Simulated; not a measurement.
# Si2Ag, a composed functional: a self-consistent calculation at fixed positions

Program: an electronic-structure code (development build), plane waves with its own PAW datasets. The cell is a known structure type with other elements put in, then strained and with its atoms displaced. It was generated, and needn't be a real material.

## Input

Lengths are in Å, energies in eV and positions fractional. Keys for the starting density, mixing and convergence are left out.

```yaml
crystal:
  lattice:
    - [3.457378, -0.010305, -0.000528]
    - [-1.737614, 3.062312, 0.009756]
    - [-0.00057, 0.011837, 3.816921]
  atoms:
    - { symbol: Si, position: [0.310695, 0.702347, 0.486142] }
    - { symbol: Si, position: [0.641479, 0.365117, 0.463987] }
    - { symbol: Ag, position: [0.97441, 0.987637, 0.004233] }
kpoints:
  mp_grid: { grid: [4, 4, 3], shift: [0, 0, 0] }
magnetization:
  spin_polarized: false
scf:
  occupations: { method: fermi_dirac }
hamiltonian:
  pseudopotentials: { kind: paw }
  xc: { exchange: pbe, correlation: pbe, exx: { coeff: 0.442 } }
basis:
  ecutwfc: 420
```

## Result

The hybrid ran on the mesh above. Its free energy and density were then corrected to a 6×6×5 mesh, by adding the change that a PBE run showed between the two meshes.

- Free energy: -8865.1626 eV per cell, -2955.0542 eV per atom (its zero depends on the PAW datasets)
- Valence electrons: 27
- k-points at the start of the run: 26
- Spin: not polarised

Electrons near each atom are the smooth valence density's integral over a sphere (radii in Å: Si 1.40, Ag 1.40). The spheres may overlap, only waves up to 11 Å⁻¹ are summed, and the values aren't ionic charges.

| Atom | Electrons |
|---|---|
| Si 1 | 4.54 |
| Si 2 | 4.55 |
| Ag 3 | 18.36 |

Long-wave Fourier components of the smooth valence density, as its integral over the cell times exp(-iG·r), in electrons:

| h k l | d, Å | Re | Im |
|---|---|---|---|
| 0 0 1 | 3.817 | 10.9 | -0.97 |
| 0 1 0 | 3.057 | 11.6 | 1.26 |
| 1 -1 0 | 3.017 | 11.6 | 0.62 |
| 1 0 0 | 3.002 | 11.4 | 1.86 |
| 0 1 1 | 2.393 | 10.9 | 0.50 |
| 0 1 -1 | 2.379 | 10.8 | 0.91 |
| 1 -1 -1 | 2.371 | 10.8 | 1.25 |
| 1 -1 1 | 2.363 | 10.6 | 0.77 |
| 1 0 1 | 2.363 | 10.7 | 1.51 |
| 1 0 -1 | 2.356 | 10.5 | 1.93 |
| 0 0 2 | 1.908 | 7.92 | -0.41 |
| 1 -2 0 | 1.760 | 6.54 | -0.18 |
| 1 1 0 | 1.751 | 6.19 | 1.64 |
| 2 -1 0 | 1.729 | 6.03 | 1.37 |

This state isn't known to be the ground state.
